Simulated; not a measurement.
# Cs2Co2Cl6, PBE: a self-consistent calculation at fixed positions

Program: an electronic-structure code (development build), plane waves with its own PAW datasets. The cell is strained, with displaced atoms. It was generated, and needn't be a real material.

## Input

Lengths are in Å, energies in eV and positions fractional. Keys for the starting density, mixing and convergence are left out.

```yaml
crystal:
  lattice:
    - [7.010135, -0.051291, 0.015244]
    - [-3.549487, 6.194911, -0.053689]
    - [0.012767, -0.044548, 5.786719]
  atoms:
    - { symbol: Cs, position: [0.339122, 0.681562, 0.750473] }
    - { symbol: Cs, position: [0.653477, 0.332118, 0.218584] }
    - { symbol: Co, position: [0.01598, 0.01484, 0.000613] }
    - { symbol: Co, position: [0.983819, 0.992565, 0.467375] }
    - { symbol: Cl, position: [0.136324, 0.826453, 0.222433] }
    - { symbol: Cl, position: [0.333126, 0.166419, 0.784805] }
    - { symbol: Cl, position: [0.152531, 0.323756, 0.240699] }
    - { symbol: Cl, position: [0.839645, 0.156633, 0.760552] }
    - { symbol: Cl, position: [0.672762, 0.858332, 0.255179] }
    - { symbol: Cl, position: [0.839541, 0.68245, 0.758212] }
kpoints:
  mp_grid: { grid: [3, 3, 3], shift: [0.5, 0.0, 0.0] }
magnetization:
  spin_polarized: false
scf:
  occupations: { method: fermi_dirac }
  lower_state_search: "off"
hamiltonian:
  pseudopotentials: { kind: paw }
  xc: pbe
basis:
  ecutwfc: 420
```

## Result

- Free energy: -28080.8111 eV per cell, -2808.0811 eV per atom (its zero depends on the PAW datasets)
- Energy extrapolated to zero smearing: -28080.6247 eV per cell
- Valence electrons: 94
- k-points at the start of the run: 14
- Spin: not polarised

Electrons near each atom are the smooth valence density's integral over a sphere (radii in Å: Cs 1.40, Co 1.39, Cl 1.28). The spheres may overlap, only waves up to 11 Å⁻¹ are summed, and the values aren't ionic charges.

| Atom | Electrons |
|---|---|
| Cs 1 | 6.70 |
| Cs 2 | 6.71 |
| Co 3 | 16.56 |
| Co 4 | 16.35 |
| Cl 5 | 6.25 |
| Cl 6 | 6.22 |
| Cl 7 | 6.23 |
| Cl 8 | 6.21 |
| Cl 9 | 6.25 |
| Cl 10 | 6.20 |

Long-wave Fourier components of the smooth valence density, as its integral over the cell times exp(-iG·r), in electrons:

| h k l | d, Å | Re | Im |
|---|---|---|---|
| 0 1 0 | 6.168 | 32.7 | -0.59 |
| 1 -1 0 | 6.133 | 31.4 | 0.78 |
| 1 0 0 | 6.057 | 31.5 | 0.69 |
| 0 0 1 | 5.786 | 4.74 | -3.08 |
| 0 1 -1 | 4.252 | 1.67 | -0.77 |
| 1 -1 1 | 4.232 | -0.02 | -6.29 |
| 1 0 -1 | 4.192 | -0.68 | 0.13 |
| 0 1 1 | 4.189 | -0.53 | -6.11 |
| 1 -1 -1 | 4.185 | 0.37 | -0.31 |
| 1 0 1 | 4.176 | 1.26 | -7.21 |
| 1 -2 0 | 3.570 | 26.2 | 3.02 |
| 1 1 0 | 3.525 | 25.7 | 1.09 |
| 2 -1 0 | 3.505 | 26.0 | 0.78 |
| 0 2 0 | 3.084 | 10.8 | -0.63 |

This state isn't known to be the ground state.
